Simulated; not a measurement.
# TmS2Na, PBE: a self-consistent calculation at fixed positions

Program: an electronic-structure code (development build), plane waves with its own PAW datasets. The cell matches entry 4030531 of the Crystallography Open Database, at 1.029 times its volume per atom.

## Input

Lengths are in Å, energies in eV and positions fractional. Keys for the starting density, mixing and convergence are left out.

```yaml
crystal:
  lattice:
    - [3.952835, 0.0, 0.0]
    - [-1.976417, 3.423256, 0.0]
    - [-1.976417, 1.141082, 6.651279]
  atoms:
    - { symbol: Tm, position: [0.0, 0.0, 0.0] }
    - { symbol: S, position: [0.25731, 0.74269, 0.77193] }
    - { symbol: S, position: [0.74269, 0.25731, 0.22807] }
    - { symbol: Na, position: [0.5, 0.5, 0.5] }
kpoints:
  mp_grid: { grid: [5, 5, 3], shift: [0.5, 0.5, 0.0] }
magnetization:
  spin_polarized: false
scf:
  occupations: { method: fermi_dirac }
  lower_state_search: "off"
hamiltonian:
  pseudopotentials: { kind: paw }
  xc: pbe
basis:
  ecutwfc: 420
```

## Result

- Free energy: -16208.4153 eV per cell, -4052.1038 eV per atom (its zero depends on the PAW datasets)
- Energy extrapolated to zero smearing: -16208.2070 eV per cell
- Valence electrons: 44
- k-points at the start of the run: 24
- Spin: not polarised

Electrons near each atom are the smooth valence density's integral over a sphere (radii in Å: Tm 1.40, S 1.32, Na 1.40). The spheres may overlap, only waves up to 11 Å⁻¹ are summed, and the values aren't ionic charges.

| Atom | Electrons |
|---|---|
| Tm 1 | 20.80 |
| S 2 | 5.35 |
| S 3 | 5.35 |
| Na 4 | 8.24 |

Long-wave Fourier components of the smooth valence density, as its integral over the cell times exp(-iG·r), in electrons:

| h k l | d, Å | Re | Im |
|---|---|---|---|
| 0 0 1 | 6.651 | 14.0 | 0.00 |
| 0 1 0 | 3.374 | 9.44 | 0.00 |
| 1 0 0 | 3.374 | 9.44 | 0.00 |
| 1 -1 -1 | 3.374 | 9.44 | 0.00 |
| 0 0 2 | 3.326 | 17.5 | 0.00 |
| 1 -1 0 | 3.238 | 17.2 | 0.00 |
| 0 1 1 | 3.238 | 17.2 | 0.00 |
| 1 0 -1 | 3.238 | 17.2 | 0.00 |
| 0 1 -1 | 2.823 | 26.3 | 0.00 |
| 1 0 1 | 2.823 | 26.3 | 0.00 |
| 1 -1 -2 | 2.823 | 26.3 | 0.00 |
| 1 -1 1 | 2.598 | 7.18 | 0.00 |
| 0 1 2 | 2.598 | 7.18 | 0.00 |
| 1 0 -2 | 2.598 | 7.18 | 0.00 |

This state isn't known to be the ground state.
